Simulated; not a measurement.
# Cu6Nb2S8, PBE: a self-consistent calculation at fixed positions

Program: an electronic-structure code (development build), plane waves with its own PAW datasets. The cell is a slab in vacuum. It was generated, and needn't be a real material.

## Input

Lengths are in Å, energies in eV and positions fractional. Keys for the starting density, mixing and convergence are left out.

```yaml
crystal:
  lattice:
    - [5.406586, 0.0, 0.0]
    - [0.224598, 5.43666, 0.0]
    - [0.0, 0.0, 18.391105]
  atoms:
    - { symbol: Cu, position: [0.484171, 0.009916, 0.260293] }
    - { symbol: Cu, position: [0.462955, 0.049256, 0.565282] }
    - { symbol: Cu, position: [0.997047, 0.508571, 0.262964] }
    - { symbol: Cu, position: [0.94084, 0.514771, 0.562057] }
    - { symbol: Cu, position: [0.984895, 0.001066, 0.116245] }
    - { symbol: Cu, position: [0.974342, 0.02174, 0.41472] }
    - { symbol: Nb, position: [0.992266, 0.011813, 0.259279] }
    - { symbol: Nb, position: [0.977732, 0.032581, 0.567082] }
    - { symbol: S, position: [0.248355, 0.250062, 0.040287] }
    - { symbol: S, position: [0.220845, 0.273606, 0.337205] }
    - { symbol: S, position: [0.236125, 0.77344, 0.189259] }
    - { symbol: S, position: [0.203681, 0.799671, 0.494074] }
    - { symbol: S, position: [0.739596, 0.764193, 0.037854] }
    - { symbol: S, position: [0.742908, 0.808858, 0.338301] }
    - { symbol: S, position: [0.724271, 0.243614, 0.192585] }
    - { symbol: S, position: [0.738573, 0.288721, 0.483253] }
kpoints:
  mp_grid: { grid: [4, 4, 1], shift: [0.5, 0.5, 0.0] }
magnetization:
  spin_polarized: false
scf:
  occupations: { method: fermi_dirac }
  lower_state_search: "off"
hamiltonian:
  pseudopotentials: { kind: paw }
  xc: pbe
basis:
  ecutwfc: 420
```

## Result

- Free energy: -56070.1106 eV per cell, -3504.3819 eV per atom (its zero depends on the PAW datasets)
- Energy extrapolated to zero smearing: -56069.9124 eV per cell
- Valence electrons: 188
- k-points at the start of the run: 8
- Spin: not polarised

Electrons near each atom are the smooth valence density's integral over a sphere (radii in Å: Cu 1.40, Nb 1.40, S 1.32). The spheres may overlap, only waves up to 11 Å⁻¹ are summed, and the values aren't ionic charges.

| Atom | Electrons |
|---|---|
| Cu 1 | 18.94 |
| Cu 2 | 18.37 |
| Cu 3 | 18.74 |
| Cu 4 | 18.50 |
| Cu 5 | 18.67 |
| Cu 6 | 18.90 |
| Nb 7 | 11.97 |
| Nb 8 | 11.49 |
| S 9 | 4.84 |
| S 10 | 5.45 |
| S 11 | 5.56 |
| S 12 | 5.55 |
| S 13 | 4.86 |
| S 14 | 5.54 |
| S 15 | 5.52 |
| S 16 | 5.40 |

Long-wave Fourier components of the smooth valence density, as its integral over the cell times exp(-iG·r), in electrons:

| h k l | d, Å | Re | Im |
|---|---|---|---|
| 0 0 1 | 18.391 | -54.0 | -77.2 |
| 0 0 2 | 9.196 | 3.81 | -31.7 |
| 0 0 3 | 6.130 | -17.4 | 51.2 |
| 0 1 0 | 5.437 | 56.6 | -9.59 |
| 1 0 0 | 5.402 | 55.0 | 7.42 |
| 0 1 1 | 5.214 | -11.1 | -20.4 |
| 0 1 -1 | 5.214 | -9.91 | 35.3 |
| 1 0 1 | 5.183 | -12.4 | -31.8 |
| 1 0 -1 | 5.183 | -13.5 | 22.1 |
| 0 1 2 | 4.680 | 3.83 | -12.0 |
| 0 1 -2 | 4.680 | 6.59 | 4.78 |
| 1 0 2 | 4.658 | 8.09 | -0.47 |
| 1 0 -2 | 4.658 | 6.49 | 10.5 |
| 0 0 4 | 4.598 | 22.3 | -47.6 |

This state isn't known to be the ground state.
